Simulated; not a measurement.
# Lu2Ni10, a composed functional: a self-consistent calculation at fixed positions

Program: an electronic-structure code (development build), plane waves with its own PAW datasets. The cell is a slab in vacuum. It was generated, and needn't be a real material.

## Input

Lengths are in Å, energies in eV and positions fractional. Keys for the starting density, mixing and convergence are left out.

```yaml
crystal:
  lattice:
    - [4.644356, 0.0, 0.0]
    - [-0.07036, -3.916538, 0.0]
    - [0.0, 0.0, 16.210606]
  atoms:
    - { symbol: Lu, position: [0.704062, 0.075972, 0.147628] }
    - { symbol: Lu, position: [0.152495, 0.16062, 0.412004] }
    - { symbol: Ni, position: [0.974268, 0.516872, 0.021722] }
    - { symbol: Ni, position: [0.408151, 0.592023, 0.277512] }
    - { symbol: Ni, position: [0.184845, 0.54367, 0.15971] }
    - { symbol: Ni, position: [0.673677, 0.625633, 0.40803] }
    - { symbol: Ni, position: [0.461096, 0.499464, 0.020165] }
    - { symbol: Ni, position: [0.923145, 0.599775, 0.284878] }
    - { symbol: Ni, position: [0.150992, 0.103453, 0.234859] }
    - { symbol: Ni, position: [0.620451, 0.188039, 0.500245] }
    - { symbol: Ni, position: [0.197708, 0.009091, 0.072043] }
    - { symbol: Ni, position: [0.644277, 0.101564, 0.324318] }
kpoints:
  mp_grid: { grid: [4, 5, 1], shift: [0.0, 0.0, 0.0] }
magnetization:
  spin_polarized: false
scf:
  occupations: { method: fermi_dirac }
  lower_state_search: "off"
hamiltonian:
  pseudopotentials: { kind: paw }
  xc: { exchange: r2scan, correlation: pbesol }
basis:
  ecutwfc: 500
```

## Result

- Free energy: -88004.2068 eV per cell, -7333.6839 eV per atom (its zero depends on the PAW datasets)
- Energy extrapolated to zero smearing: -88003.9107 eV per cell
- Valence electrons: 230
- k-points at the start of the run: 11
- Spin: not polarised

Electrons near each atom are the smooth valence density's integral over a sphere (radii in Å: Lu 1.40, Ni 1.38). The spheres may overlap, only waves up to 11 Å⁻¹ are summed, and the values aren't ionic charges.

| Atom | Electrons |
|---|---|
| Lu 1 | 23.00 |
| Lu 2 | 22.88 |
| Ni 3 | 17.65 |
| Ni 4 | 18.17 |
| Ni 5 | 18.25 |
| Ni 6 | 17.84 |
| Ni 7 | 17.54 |
| Ni 8 | 18.11 |
| Ni 9 | 18.24 |
| Ni 10 | 17.39 |
| Ni 11 | 17.92 |
| Ni 12 | 18.01 |

Long-wave Fourier components of the smooth valence density, as its integral over the cell times exp(-iG·r), in electrons:

| h k l | d, Å | Re | Im |
|---|---|---|---|
| 0 0 1 | 16.211 | 8.75 | -138 |
| 0 0 2 | 8.105 | 5.68 | -0.18 |
| 0 0 3 | 5.404 | 14.9 | -30.6 |
| 1 0 0 | 4.644 | -0.90 | -4.62 |
| 1 0 1 | 4.464 | 9.43 | -32.1 |
| 1 0 -1 | 4.464 | 23.8 | -19.4 |
| 0 0 4 | 4.053 | 20.6 | -11.2 |
| 1 0 2 | 4.029 | -26.4 | -2.87 |
| 1 0 -2 | 4.029 | 6.29 | 14.2 |
| 0 1 0 | 3.917 | -7.38 | -25.1 |
| 0 1 1 | 3.807 | -25.6 | 14.0 |
| 0 1 -1 | 3.807 | -11.5 | 18.5 |
| 0 1 2 | 3.526 | -9.35 | -25.5 |
| 0 1 -2 | 3.526 | -6.95 | -6.73 |

This state isn't known to be the ground state.
